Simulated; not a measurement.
# SmPd2Ga2, r2SCAN: a self-consistent calculation at fixed positions

Program: an electronic-structure code (development build), plane waves with its own PAW datasets. The cell is strained, with displaced atoms. It was generated, and needn't be a real material.

## Input

Lengths are in Å, energies in eV and positions fractional. Keys for the starting density, mixing and convergence are left out.

```yaml
crystal:
  lattice:
    - [-0.044481, 4.224133, -0.017626]
    - [4.223606, -0.044481, 0.002079]
    - [2.086996, 2.11159, -5.184696]
  atoms:
    - { symbol: Sm, position: [0.010609, 0.007974, 0.984544] }
    - { symbol: Pd, position: [0.764415, 0.243214, 0.505036] }
    - { symbol: Pd, position: [0.275618, 0.746715, 0.49431] }
    - { symbol: Ga, position: [0.37525, 0.377643, 0.232027] }
    - { symbol: Ga, position: [0.615192, 0.612048, 0.766052] }
kpoints:
  mp_grid: { grid: [5, 5, 4], shift: [0.5, 0.0, 0.5] }
magnetization:
  spin_polarized: false
scf:
  occupations: { method: fermi_dirac }
  lower_state_search: standard
hamiltonian:
  pseudopotentials: { kind: paw }
  xc: r2scan
basis:
  ecutwfc: 500
```

## Result

- Free energy: -29809.0786 eV per cell, -5961.8157 eV per atom (its zero depends on the PAW datasets)
- Energy extrapolated to zero smearing: -29808.9720 eV per cell
- Valence electrons: 78
- k-points at the start of the run: 50
- Spin: not polarised

Electrons near each atom are the smooth valence density's integral over a sphere (radii in Å: Sm 1.40, Pd 1.40, Ga 1.40). The spheres may overlap, only waves up to 11 Å⁻¹ are summed, and the values aren't ionic charges.

| Atom | Electrons |
|---|---|
| Sm 1 | 13.65 |
| Pd 2 | 17.47 |
| Pd 3 | 17.46 |
| Ga 4 | 12.40 |
| Ga 5 | 12.43 |

Long-wave Fourier components of the smooth valence density, as its integral over the cell times exp(-iG·r), in electrons:

| h k l | d, Å | Re | Im |
|---|---|---|---|
| 0 0 1 | 5.177 | -16.0 | 1.17 |
| 1 0 1 | 3.922 | -4.89 | -0.24 |
| 0 1 0 | 3.911 | -4.27 | -1.03 |
| 0 1 1 | 3.909 | -4.06 | -0.07 |
| 1 0 0 | 3.899 | -5.32 | -1.04 |
| 1 -1 0 | 3.018 | 3.77 | 3.51 |
| 1 1 1 | 2.955 | 3.53 | 3.21 |
| 1 0 2 | 2.683 | 18.0 | 1.31 |
| 0 1 -1 | 2.673 | 16.6 | -0.90 |
| 0 1 2 | 2.671 | 16.2 | 1.50 |
| 1 0 -1 | 2.662 | 19.1 | -1.18 |
| 1 -1 1 | 2.615 | 29.9 | -2.60 |
| 1 -1 -1 | 2.600 | 29.1 | -4.11 |
| 0 0 2 | 2.588 | 11.3 | 1.31 |

This state isn't known to be the ground state.
